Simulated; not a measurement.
# Ir6Hf2, revPBE with spin-orbit coupling: a self-consistent calculation at fixed positions

Program: an electronic-structure code (development build), plane waves with its own PAW datasets. The cell is strained, with displaced atoms. It was generated, and needn't be a real material.

## Input

Lengths are in Å, energies in eV and positions fractional. Keys for the starting density, mixing and convergence are left out.

```yaml
crystal:
  lattice:
    - [7.751014, 0.040315, 0.08051]
    - [0.020158, 3.919085, 0.041734]
    - [0.040255, 0.041734, 3.815027]
  atoms:
    - { symbol: Ir, position: [0.996328, 0.500579, 0.505945], spin: 1, spin_axis: [0.01055, 0.01094, 0.99988] }
    - { symbol: Ir, position: [0.502406, 0.499962, 0.481686], spin: 1, spin_axis: [0.01055, 0.01094, 0.99988] }
    - { symbol: Ir, position: [0.243003, 0.018243, 0.481225], spin: 1, spin_axis: [0.01055, 0.01094, 0.99988] }
    - { symbol: Ir, position: [0.75811, 0.998966, 0.514316], spin: 1, spin_axis: [0.01055, 0.01094, 0.99988] }
    - { symbol: Ir, position: [0.25208, 0.513081, 0.004531], spin: 1, spin_axis: [0.01055, 0.01094, 0.99988] }
    - { symbol: Ir, position: [0.758045, 0.524911, 0.992267], spin: 1, spin_axis: [0.01055, 0.01094, 0.99988] }
    - { symbol: Hf, position: [0.001249, 0.007037, 0.01297] }
    - { symbol: Hf, position: [0.505498, 0.996182, 0.004745] }
kpoints:
  mp_grid: { grid: [3, 5, 5], shift: [0.5, 0.0, 0.5] }
magnetization:
  noncollinear: true
  spin_orbit: true
scf:
  occupations: { method: cold, width: 0.0197 }
hamiltonian:
  pseudopotentials: { kind: paw_fr }
  xc: revpbe
basis:
  ecutwfc: 420
```

## Result

- Free energy: -103362.5905 eV per cell, -12920.3238 eV per atom (its zero depends on the PAW datasets)
- Energy extrapolated to zero smearing: -103362.5906 eV per cell
- Valence electrons: 154
- k-points at the start of the run: 75
- Spin: spinor wavefunctions, with every site's spin moment under 0.01 μB

Electrons near each atom are the smooth valence density's integral over a sphere (radii in Å: Ir 1.40, Hf 1.40). The spheres may overlap, only waves up to 11 Å⁻¹ are summed, and the values aren't ionic charges.

| Atom | Electrons |
|---|---|
| Ir 1 | 16.38 |
| Ir 2 | 16.27 |
| Ir 3 | 16.31 |
| Ir 4 | 16.37 |
| Ir 5 | 16.28 |
| Ir 6 | 16.37 |
| Hf 7 | 24.63 |
| Hf 8 | 24.49 |

Long-wave Fourier components of the smooth valence density, as its integral over the cell times exp(-iG·r), in electrons:

| h k l | d, Å | Re | Im |
|---|---|---|---|
| 1 0 0 | 7.749 | 2.08 | 1.21 |
| 0 1 0 | 3.918 | 16.0 | 1.24 |
| 2 0 0 | 3.875 | 16.0 | 0.20 |
| 0 0 1 | 3.814 | 15.9 | -3.27 |
| 1 1 0 | 3.511 | -1.55 | -0.98 |
| 1 -1 0 | 3.483 | 2.92 | 1.50 |
| 1 0 1 | 3.450 | -3.92 | 0.80 |
| 1 0 -1 | 3.394 | 2.44 | -0.73 |
| 2 1 0 | 2.769 | 14.3 | -4.06 |
| 0 1 1 | 2.763 | 14.6 | 1.25 |
| 2 0 1 | 2.747 | 14.2 | -2.98 |
| 2 -1 0 | 2.741 | 14.8 | -1.06 |
| 0 1 -1 | 2.704 | 14.9 | 4.27 |
| 2 0 -1 | 2.690 | 14.7 | 1.92 |

This state isn't known to be the ground state.
